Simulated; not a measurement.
# CrF6Mg, r2SCAN +U: a self-consistent calculation at fixed positions

Program: an electronic-structure code (development build), plane waves with its own PAW datasets. The cell matches entry 1525281 of the Crystallography Open Database, at 0.969 times its volume per atom.

## Input

Lengths are in Å, energies in eV and positions fractional. Keys for the starting density, mixing and convergence are left out.

```yaml
crystal:
  lattice:
    - [2.51896777, 1.45433156, 4.335336]
    - [-2.51896777, 1.45433156, 4.335336]
    - [0.0, -2.90865322, 4.335336]
  atoms:
    - { symbol: Cr, position: [0.0, 0.0, 0.0] }
    - { symbol: F, position: [0.245, 0.655, 0.86] }
    - { symbol: F, position: [0.86, 0.245, 0.655] }
    - { symbol: F, position: [0.655, 0.86, 0.245] }
    - { symbol: F, position: [0.755, 0.345, 0.14] }
    - { symbol: F, position: [0.14, 0.755, 0.345] }
    - { symbol: F, position: [0.345, 0.14, 0.755] }
    - { symbol: Mg, position: [0.5, 0.5, 0.5] }
kpoints:
  mp_grid: { grid: [4, 4, 4], shift: [0.5, 0.5, 0.5] }
magnetization:
  spin_polarized: true
scf:
  occupations: { method: fermi_dirac, width: 0.0134 }
hamiltonian:
  pseudopotentials: { kind: paw }
  xc: r2scan
  hubbard:
    projectors: all-electron-ortho-atomic
    sites: [{ species: Cr, l: d, u_eff: 4.06 }]
basis:
  ecutwfc: 500
```

## Result

- Free energy: -10172.5152 eV per cell, -1271.5644 eV per atom (its zero depends on the PAW datasets)
- Energy extrapolated to zero smearing: -10172.5152 eV per cell
- Valence electrons: 66
- k-points at the start of the run: 12
- Spin: collinear
- Total spin moment of the cell: about 2.0 μB

Electrons near each atom are the smooth valence density's integral over a sphere (radii in Å: Cr 1.40, F 0.96, Mg 1.40). The spheres may overlap, only waves up to 11 Å⁻¹ are summed, and the values aren't ionic charges. The spin moments are the program's own, from other spheres that don't overlap.

| Atom | Electrons | Spin moment, μB |
|---|---|---|
| Cr 1 | 14.97 | 1.70 |
| F 2 | 6.79 | -0.01 |
| F 3 | 6.79 | -0.01 |
| F 4 | 6.79 | -0.01 |
| F 5 | 6.79 | -0.01 |
| F 6 | 6.79 | -0.01 |
| F 7 | 6.79 | -0.01 |
| Mg 8 | 10.19 | 0.00 |

Eigenvalues of the Hubbard occupation matrices (spin up; spin down):

- Cr 1 3d: 0.27 0.33 0.33 0.96 0.96; 0.12 0.12 0.16 0.27 0.27

Long-wave Fourier components of the smooth valence density, as its integral over the cell times exp(-iG·r), in electrons:

| h k l | d, Å | Re | Im |
|---|---|---|---|
| 1 1 1 | 4.335 | 5.18 | 0.00 |
| 1 0 0 | 4.136 | 4.01 | 0.00 |
| 0 0 1 | 4.136 | 4.01 | 0.00 |
| 0 1 0 | 4.136 | 4.01 | 0.00 |
| 1 0 1 | 3.623 | 24.7 | 0.00 |
| 0 1 1 | 3.623 | 24.7 | 0.00 |
| 1 1 0 | 3.623 | 24.7 | 0.00 |
| 2 1 1 | 2.607 | 8.90 | 0.00 |
| 1 1 2 | 2.607 | 8.90 | 0.00 |
| 1 2 1 | 2.607 | 8.90 | 0.00 |
| 0 1 -1 | 2.519 | 1.55 | 0.00 |
| 1 0 -1 | 2.519 | 1.55 | 0.00 |
| 1 -1 0 | 2.519 | 1.55 | 0.00 |
| 2 1 2 | 2.234 | 0.83 | 0.00 |

This state isn't known to be the ground state.
